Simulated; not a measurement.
# NdCu3B2, r2SCAN +U: a self-consistent calculation at fixed positions

Program: an electronic-structure code (development build), plane waves with its own PAW datasets. The cell is a known structure type with other elements put in, then strained and with its atoms displaced. It was generated, and needn't be a real material.

## Input

Lengths are in Å, energies in eV and positions fractional. Keys for the starting density, mixing and convergence are left out.

```yaml
crystal:
  lattice:
    - [5.582936, 0.011287, 0.040092]
    - [-2.781693, 4.836308, -0.108713]
    - [0.022872, -0.058407, 3.211856]
  atoms:
    - { symbol: Nd, position: [0.003907, 0.027234, 0.044722] }
    - { symbol: Cu, position: [0.466418, 0.958282, 0.401354] }
    - { symbol: Cu, position: [0.443954, 0.452557, 0.46429] }
    - { symbol: Cu, position: [0.991245, 0.451174, 0.468388] }
    - { symbol: B, position: [0.25924, 0.628481, 0.006031] }
    - { symbol: B, position: [0.655325, 0.35115, 0.945112] }
kpoints:
  mp_grid: { grid: [4, 4, 6], shift: [0.5, 0.5, 0.0] }
magnetization:
  spin_polarized: false
scf:
  occupations: { method: gaussian, width: 0.1391 }
hamiltonian:
  pseudopotentials: { kind: paw }
  xc: r2scan
  hubbard:
    projectors: all-electron-ortho-atomic
    sites:
      - { species: Cu, l: d, u_eff: 3.01 }
      - { species: Nd, l: f, u_eff: 6.09 }
basis:
  ecutwfc: 500
```

## Result

- Free energy: -27543.3020 eV per cell, -4590.5503 eV per atom (its zero depends on the PAW datasets)
- Energy extrapolated to zero smearing: -27543.2781 eV per cell
- Valence electrons: 77
- k-points at the start of the run: 48
- Spin: not polarised

Electrons near each atom are the smooth valence density's integral over a sphere (radii in Å: Nd 1.40, Cu 1.40, B 1.15). The spheres may overlap, only waves up to 11 Å⁻¹ are summed, and the values aren't ionic charges.

| Atom | Electrons |
|---|---|
| Nd 1 | 11.66 |
| Cu 2 | 18.63 |
| Cu 3 | 18.79 |
| Cu 4 | 18.99 |
| B 5 | 2.64 |
| B 6 | 2.44 |

Eigenvalues of the Hubbard occupation matrices (for one spin):

- Nd 1 4f: 0.00 0.00 0.00 0.00 0.00 0.77 0.97
- Cu 2 3d: 0.92 0.97 0.98 0.98 0.99
- Cu 3 3d: 0.92 0.97 0.98 0.98 0.99
- Cu 4 3d: 0.91 0.97 0.97 0.98 0.98

Long-wave Fourier components of the smooth valence density, as its integral over the cell times exp(-iG·r), in electrons:

| h k l | d, Å | Re | Im |
|---|---|---|---|
| 1 0 0 | 4.845 | -6.90 | -9.16 |
| 0 1 0 | 4.840 | -8.94 | -7.66 |
| 1 -1 0 | 4.827 | -8.75 | 7.04 |
| 0 0 1 | 3.210 | -31.8 | -16.6 |
| 1 1 0 | 2.799 | -6.66 | -3.38 |
| 2 -1 0 | 2.791 | -4.93 | 1.24 |
| 1 -2 0 | 2.788 | -7.35 | 2.54 |
| 0 1 -1 | 2.721 | 18.7 | 8.25 |
| 1 -1 1 | 2.712 | 17.2 | 1.94 |
| 1 0 -1 | 2.683 | 18.0 | -0.38 |
| 1 0 1 | 2.669 | 11.9 | 12.1 |
| 1 -1 -1 | 2.636 | 13.2 | -9.95 |
| 0 1 1 | 2.631 | 19.2 | 0.33 |
| 2 0 0 | 2.422 | 38.4 | 14.3 |

This state isn't known to be the ground state.
